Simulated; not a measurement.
# AgO2Fe, a composed functional: a self-consistent calculation at fixed positions

Program: an electronic-structure code (development build), plane waves with its own PAW datasets. The cell matches entry 4331398 of the Crystallography Open Database, at 0.980 times its volume per atom.

## Input

Lengths are in Å, energies in eV and positions fractional. Keys for the starting density, mixing and convergence are left out.

```yaml
crystal:
  lattice:
    - [3.0188, 0.0, 0.0]
    - [-1.5094, 2.614359, 0.0]
    - [-1.5094, 0.87145, 6.155278]
  atoms:
    - { symbol: Ag, position: [0.0, 0.0, 0.0] }
    - { symbol: O, position: [0.1112, 0.8888, 0.3336] }
    - { symbol: O, position: [0.8888, 0.1112, 0.6664] }
    - { symbol: Fe, position: [0.5, 0.5, 0.5], spin: 4.0 }
kpoints:
  mp_grid: { grid: [4, 4, 2], shift: [0, 0, 0] }
magnetization:
  spin_polarized: true
scf:
  occupations: { method: gaussian, width: 0.0198 }
hamiltonian:
  pseudopotentials: { kind: paw }
  xc: { preset: r2scan0, exx: 0.121 }
basis:
  ecutwfc: 500
```

## Result

The hybrid ran on the mesh above. Its free energy and density were then corrected to a 7×7×3 mesh, by adding the change that an r2SCAN run showed between the two meshes.

- Free energy: -13224.8784 eV per cell, -3306.2196 eV per atom (its zero depends on the PAW datasets)
- Valence electrons: 47
- k-points at the start of the run: 14
- Spin: collinear
- Total spin moment of the cell: about 5.0 μB

Electrons near each atom are the smooth valence density's integral over a sphere (radii in Å: Ag 1.40, O 0.95, Fe 1.40). The spheres may overlap, only waves up to 11 Å⁻¹ are summed, and the values aren't ionic charges. The spin moments are the program's own, from other spheres that don't overlap.

| Atom | Electrons | Spin moment, μB |
|---|---|---|
| Ag 1 | 18.19 | 0.03 |
| O 2 | 5.78 | 0.31 |
| O 3 | 5.78 | 0.31 |
| Fe 4 | 15.76 | 4.04 |

Long-wave Fourier components of the smooth valence density, as its integral over the cell times exp(-iG·r), in electrons:

| h k l | d, Å | Re | Im |
|---|---|---|---|
| 0 0 1 | 6.155 | -3.00 | 0.00 |
| 0 0 2 | 3.078 | 19.7 | 0.00 |
| 0 1 0 | 2.588 | 7.19 | 0.00 |
| 1 0 0 | 2.588 | 7.19 | 0.00 |
| 1 -1 -1 | 2.588 | 7.19 | 0.00 |
| 0 1 1 | 2.515 | 22.3 | 0.00 |
| 1 0 -1 | 2.515 | 22.3 | 0.00 |
| 1 -1 0 | 2.515 | 22.3 | 0.00 |
| 0 1 -1 | 2.275 | 12.5 | 0.00 |
| 1 0 1 | 2.275 | 12.5 | 0.00 |
| 1 -1 -2 | 2.275 | 12.5 | 0.00 |
| 0 1 2 | 2.134 | -5.90 | 0.00 |
| 1 0 -2 | 2.134 | -5.90 | 0.00 |
| 1 -1 1 | 2.134 | -5.90 | 0.00 |

This state isn't known to be the ground state. A hybrid can settle in a wrong state on a partly filled d or f shell, so these values are doubtful.
